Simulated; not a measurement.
# Ta2O8HoBa3, a composed functional: a self-consistent calculation at fixed positions

Program: an electronic-structure code (development build), plane waves with its own PAW datasets. The cell is a crystal's, with a point defect. It was generated, and needn't be a real material.

## Input

Lengths are in Å, energies in eV and positions fractional. Keys for the starting density, mixing and convergence are left out.

```yaml
crystal:
  lattice:
    - [2.929642, 4.918485, -0.113143]
    - [-3.130612, 5.034516, 0.099493]
    - [-0.266957, -0.009894, 7.442317]
  atoms:
    - { symbol: Ta, position: [0.319845, 0.353071, 0.171707] }
    - { symbol: Ta, position: [0.720362, 0.669387, 0.830458] }
    - { symbol: O, position: [0.143782, 0.692237, 0.307946] }
    - { symbol: O, position: [0.635567, 0.187605, 0.361724] }
    - { symbol: O, position: [0.819004, 0.344886, 0.676722] }
    - { symbol: O, position: [0.310015, 0.836723, 0.694382] }
    - { symbol: O, position: [0.850798, 0.831582, 0.691333] }
    - { symbol: Ho, position: [0.016281, 0.023186, 0.50395] }
    - { symbol: Ba, position: [0.991254, 0.017472, 0.022245] }
    - { symbol: O, position: [0.532322, 0.447597, 0.025461] }
    - { symbol: O, position: [0.029052, 0.454755, 0.987937] }
    - { symbol: O, position: [0.459562, 0.030973, 0.020951] }
    - { symbol: Ba, position: [0.377652, 0.308479, 0.708403] }
    - { symbol: Ba, position: [0.65825, 0.714279, 0.295945] }
kpoints:
  mp_grid: { grid: [4, 4, 3], shift: [0.0, 0.0, 0.0] }
magnetization:
  spin_polarized: false
scf:
  occupations: { method: gaussian, width: 0.029 }
  lower_state_search: standard
hamiltonian:
  pseudopotentials: { kind: paw }
  xc: { exchange: r2scan, correlation: pbesol }
total_charge: -2
basis:
  ecutwfc: 500
```

## Result

- Free energy: -53728.0103 eV per cell, -3837.7150 eV per atom (its zero depends on the PAW datasets)
- Energy extrapolated to zero smearing: -53728.0080 eV per cell
- Valence electrons: 127
- k-points at the start of the run: 26
- Spin: not polarised

Electrons near each atom are the smooth valence density's integral over a sphere (radii in Å: Ta 1.40, O 0.95, Ho 1.40, Ba 1.40). The spheres may overlap, only waves up to 11 Å⁻¹ are summed, and the values aren't ionic charges.

| Atom | Electrons |
|---|---|
| Ta 1 | 11.74 |
| Ta 2 | 11.89 |
| O 3 | 5.75 |
| O 4 | 5.78 |
| O 5 | 5.75 |
| O 6 | 5.77 |
| O 7 | 5.89 |
| Ho 8 | 19.44 |
| Ba 9 | 7.51 |
| O 10 | 5.82 |
| O 11 | 5.91 |
| O 12 | 5.76 |
| Ba 13 | 7.47 |
| Ba 14 | 7.51 |

Long-wave Fourier components of the smooth valence density, as its integral over the cell times exp(-iG·r), in electrons:

| h k l | d, Å | Re | Im |
|---|---|---|---|
| 0 0 1 | 7.428 | -0.02 | 4.15 |
| 0 1 0 | 5.259 | 7.07 | -1.82 |
| 1 0 0 | 5.078 | 7.78 | 3.01 |
| 1 1 0 | 4.974 | 7.91 | 4.14 |
| 0 1 1 | 4.417 | -27.7 | 0.09 |
| 1 0 -1 | 4.319 | -6.00 | -7.15 |
| 0 1 -1 | 4.177 | -13.4 | -3.95 |
| 1 1 -1 | 4.142 | -37.8 | 3.73 |
| 1 1 1 | 4.124 | -8.66 | -0.93 |
| 1 0 1 | 4.076 | -27.7 | 2.85 |
| 0 0 2 | 3.714 | 2.31 | -6.02 |
| 0 1 2 | 3.122 | 7.76 | -14.0 |
| 1 0 -2 | 3.091 | 26.9 | -2.39 |
| 1 -1 0 | 3.023 | 18.7 | -7.06 |

This state isn't known to be the ground state.
